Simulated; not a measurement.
# Zn8Cl4N4, r2SCAN: a self-consistent calculation at fixed positions

Program: an electronic-structure code (development build), plane waves with its own PAW datasets. The cell is strained, with displaced atoms. It was generated, and needn't be a real material.

## Input

Lengths are in Å, energies in eV and positions fractional. Keys for the starting density, mixing and convergence are left out.

```yaml
crystal:
  lattice:
    - [6.179184, 0.022317, 0.001707]
    - [0.026888, 7.458205, 0.01956]
    - [0.001652, 0.015714, 6.011766]
  atoms:
    - { symbol: Zn, position: [0.374661, 0.324348, 0.68505] }
    - { symbol: Zn, position: [0.629553, 0.669456, 0.171733] }
    - { symbol: Zn, position: [0.124404, 0.824945, 0.175874] }
    - { symbol: Zn, position: [0.871415, 0.178524, 0.683158] }
    - { symbol: Zn, position: [0.028067, 0.449446, 0.320626] }
    - { symbol: Zn, position: [0.969964, 0.559027, 0.824704] }
    - { symbol: Zn, position: [0.478789, 0.94585, 0.821533] }
    - { symbol: Zn, position: [0.527258, 0.053883, 0.32824] }
    - { symbol: Cl, position: [0.584259, 0.618397, 0.626389] }
    - { symbol: Cl, position: [0.417442, 0.377064, 0.123492] }
    - { symbol: Cl, position: [0.921437, 0.123118, 0.126828] }
    - { symbol: Cl, position: [0.082581, 0.875584, 0.625055] }
    - { symbol: "N", position: [0.070507, 0.372029, 0.634493] }
    - { symbol: "N", position: [0.919941, 0.62852, 0.12057] }
    - { symbol: "N", position: [0.415522, 0.876998, 0.131625] }
    - { symbol: "N", position: [0.575673, 0.129051, 0.629029] }
kpoints:
  mp_grid: { grid: [3, 3, 3], shift: [0.0, 0.0, 0.0] }
magnetization:
  spin_polarized: false
scf:
  occupations: { method: fermi_dirac }
  lower_state_search: "off"
hamiltonian:
  pseudopotentials: { kind: paw }
  xc: r2scan
basis:
  ecutwfc: 500
```

## Result

- Free energy: -32488.5945 eV per cell, -2030.5372 eV per atom (its zero depends on the PAW datasets)
- Energy extrapolated to zero smearing: -32488.5945 eV per cell
- Valence electrons: 144
- k-points at the start of the run: 14
- Spin: not polarised

Electrons near each atom are the smooth valence density's integral over a sphere (radii in Å: Zn 1.40, Cl 1.28, N 1.02). The spheres may overlap, only waves up to 11 Å⁻¹ are summed, and the values aren't ionic charges.

| Atom | Electrons |
|---|---|
| Zn 1 | 11.52 |
| Zn 2 | 11.54 |
| Zn 3 | 11.59 |
| Zn 4 | 11.59 |
| Zn 5 | 11.47 |
| Zn 6 | 11.66 |
| Zn 7 | 11.53 |
| Zn 8 | 11.57 |
| Cl 9 | 6.21 |
| Cl 10 | 6.21 |
| Cl 11 | 6.21 |
| Cl 12 | 6.20 |
| N 13 | 4.93 |
| N 14 | 5.01 |
| N 15 | 4.93 |
| N 16 | 4.99 |

Long-wave Fourier components of the smooth valence density, as its integral over the cell times exp(-iG·r), in electrons:

| h k l | d, Å | Re | Im |
|---|---|---|---|
| 0 1 0 | 7.458 | -0.54 | 0.05 |
| 1 0 0 | 6.179 | 0.24 | 0.86 |
| 0 0 1 | 6.012 | 1.35 | 0.96 |
| 1 1 0 | 4.775 | -22.3 | 0.40 |
| 1 -1 0 | 4.741 | -22.2 | -1.71 |
| 0 1 1 | 4.692 | 18.1 | 19.8 |
| 0 1 -1 | 4.668 | -19.8 | 19.8 |
| 1 0 1 | 4.310 | -0.14 | -0.53 |
| 1 0 -1 | 4.308 | 1.53 | 0.75 |
| 1 1 1 | 3.746 | -5.06 | -7.26 |
| 1 1 -1 | 3.732 | 4.88 | -6.61 |
| 0 2 0 | 3.729 | 7.25 | -0.89 |
| 1 -1 -1 | 3.728 | 6.39 | -6.88 |
| 1 -1 1 | 3.717 | -3.78 | -7.22 |

This state isn't known to be the ground state.
